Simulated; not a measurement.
# Rh4Ge2Ca4, a composed functional: a self-consistent calculation at fixed positions

Program: an electronic-structure code (development build), plane waves with its own PAW datasets. The cell is a known structure type with other elements put in, at an estimated volume. It was generated, and needn't be a real material.

## Input

Lengths are in Å, energies in eV and positions fractional. Keys for the starting density, mixing and convergence are left out.

```yaml
crystal:
  lattice:
    - [-4.989577, 0.0, 2.771419]
    - [0.0, 0.0, 5.542837]
    - [0.0, 7.634643, 2.771419]
  atoms:
    - { symbol: Rh, position: [0.82116, 0.56043, 0.25272] }
    - { symbol: Rh, position: [0.17884, 0.63431, 0.74728] }
    - { symbol: Rh, position: [0.67884, 0.63159, 0.75272] }
    - { symbol: Rh, position: [0.32116, 0.06315, 0.24728] }
    - { symbol: Ge, position: [0.0, 0.3574, 0.0] }
    - { symbol: Ge, position: [0.5, 0.6074, 0.5] }
    - { symbol: Ca, position: [0.83136, 0.97979, 0.40606] }
    - { symbol: Ca, position: [0.16864, 0.21721, 0.59394] }
    - { symbol: Ca, position: [0.66864, 0.06115, 0.90606] }
    - { symbol: Ca, position: [0.33136, 0.63585, 0.09394] }
kpoints:
  mp_grid: { grid: [2, 2, 1], shift: [0, 0, 0] }
magnetization:
  spin_polarized: false
scf:
  occupations: { method: fermi_dirac, width: 0.0199 }
hamiltonian:
  pseudopotentials: { kind: paw }
  xc:
    exchange: hjs_pbesol
    correlation: pbesol
    exx: { coeff: 0.181, omega: 0.18 }
basis:
  ecutwfc: 420
```

## Result

The hybrid ran on the mesh above. Its free energy and density were then corrected to a 4×4×3 mesh, by adding the change that a PBEsol run showed between the two meshes.

- Free energy: -41140.0636 eV per cell, -4114.0064 eV per atom (its zero depends on the PAW datasets)
- Valence electrons: 136
- k-points at the start of the run: 3
- Spin: not polarised

Electrons near each atom are the smooth valence density's integral over a sphere (radii in Å: Rh 1.40, Ge 1.40, Ca 1.40). The spheres may overlap, only waves up to 11 Å⁻¹ are summed, and the values aren't ionic charges.

| Atom | Electrons |
|---|---|
| Rh 1 | 16.36 |
| Rh 2 | 16.36 |
| Rh 3 | 16.36 |
| Rh 4 | 16.36 |
| Ge 5 | 13.16 |
| Ge 6 | 13.16 |
| Ca 7 | 8.46 |
| Ca 8 | 8.47 |
| Ca 9 | 8.46 |
| Ca 10 | 8.47 |

Long-wave Fourier components of the smooth valence density, as its integral over the cell times exp(-iG·r), in electrons:

| h k l | d, Å | Re | Im |
|---|---|---|---|
| 0 1 0 | 4.619 | -24.4 | 15.2 |
| 0 1 1 | 4.619 | -15.2 | -24.4 |
| 1 1 0 | 4.619 | -15.2 | -24.4 |
| 1 1 1 | 4.619 | -24.4 | 15.2 |
| 1 0 1 | 4.177 | 10.7 | 0.00 |
| 1 0 -1 | 4.177 | 10.7 | 0.00 |
| 0 0 2 | 3.817 | -19.1 | 0.00 |
| 1 1 2 | 3.510 | 7.46 | 4.95 |
| 0 1 2 | 3.510 | 4.95 | -7.46 |
| 0 1 -1 | 3.510 | 7.46 | 4.94 |
| 1 1 -1 | 3.510 | 4.94 | -7.46 |
| 1 0 2 | 3.032 | -19.6 | 0.02 |
| 1 0 -2 | 3.032 | 19.6 | 0.02 |
| 1 -1 0 | 2.804 | 2.52 | 6.84 |

This state isn't known to be the ground state.
